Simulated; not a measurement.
# Ba2Ir2In8, PBE with spin-orbit coupling: a self-consistent calculation at fixed positions

Program: an electronic-structure code (development build), plane waves with its own PAW datasets. The cell matches entry 4305632 of the Crystallography Open Database, at 0.970 times its volume per atom.

## Input

Lengths are in Å, energies in eV and positions fractional. Keys for the starting density, mixing and convergence are left out.

```yaml
crystal:
  lattice:
    - [8.554762, 0.0, 0.0]
    - [0.0, 4.351426, 0.0]
    - [0.0, 0.0, 7.826588]
  atoms:
    - { symbol: Ba, position: [0.25, 0.0, 0.60801] }
    - { symbol: Ba, position: [0.75, 0.0, 0.39199] }
    - { symbol: Ir, position: [0.25, 0.0, 0.18371] }
    - { symbol: Ir, position: [0.75, 0.0, 0.81629] }
    - { symbol: In, position: [0.06853, 0.5, 0.2991] }
    - { symbol: In, position: [0.43147, 0.5, 0.2991] }
    - { symbol: In, position: [0.56853, 0.5, 0.7009] }
    - { symbol: In, position: [0.93147, 0.5, 0.7009] }
    - { symbol: In, position: [0.25, 0.5, 0.94534] }
    - { symbol: In, position: [0.75, 0.5, 0.05466] }
    - { symbol: In, position: [0.0, 0.0, 0.0] }
    - { symbol: In, position: [0.5, 0.0, 0.0] }
kpoints:
  mp_grid: { grid: [2, 4, 3], shift: [0.0, 0.0, 0.5] }
magnetization:
  noncollinear: true
  spin_orbit: true
scf:
  occupations: { method: fermi_dirac }
hamiltonian:
  pseudopotentials: { kind: paw_fr }
  xc: pbe
basis:
  ecutwfc: 420
```

## Result

- Free energy: -80644.8931 eV per cell, -6720.4078 eV per atom (its zero depends on the PAW datasets)
- Energy extrapolated to zero smearing: -80644.8102 eV per cell
- Valence electrons: 158
- k-points at the start of the run: 12
- Spin: spinor wavefunctions, with every site's spin moment under 0.01 μB

Electrons near each atom are the smooth valence density's integral over a sphere (radii in Å: Ba 1.40, Ir 1.40, In 1.40). The spheres may overlap, only waves up to 11 Å⁻¹ are summed, and the values aren't ionic charges.

| Atom | Electrons |
|---|---|
| Ba 1 | 7.43 |
| Ba 2 | 7.43 |
| Ir 3 | 16.04 |
| Ir 4 | 16.04 |
| In 5 | 11.51 |
| In 6 | 11.51 |
| In 7 | 11.51 |
| In 8 | 11.51 |
| In 9 | 11.56 |
| In 10 | 11.56 |
| In 11 | 11.68 |
| In 12 | 11.68 |

Long-wave Fourier components of the smooth valence density, as its integral over the cell times exp(-iG·r), in electrons:

| h k l | d, Å | Re | Im |
|---|---|---|---|
| 0 0 1 | 7.827 | 31.3 | 0.00 |
| 1 0 1 | 5.774 | -27.9 | 0.00 |
| 1 0 -1 | 5.774 | 27.9 | 0.00 |
| 0 1 0 | 4.351 | -1.47 | 0.00 |
| 2 0 0 | 4.277 | -12.1 | 0.00 |
| 0 0 2 | 3.913 | -12.1 | 0.00 |
| 0 1 1 | 3.803 | 14.2 | 0.00 |
| 0 1 -1 | 3.803 | 14.2 | 0.00 |
| 2 0 1 | 3.753 | -8.35 | 0.00 |
| 2 0 -1 | 3.753 | -8.35 | 0.00 |
| 1 0 2 | 3.559 | -6.40 | 0.00 |
| 1 0 -2 | 3.559 | 6.40 | 0.00 |
| 1 1 1 | 3.475 | -7.74 | 0.00 |
| 1 1 -1 | 3.475 | 7.74 | 0.00 |

This state isn't known to be the ground state.
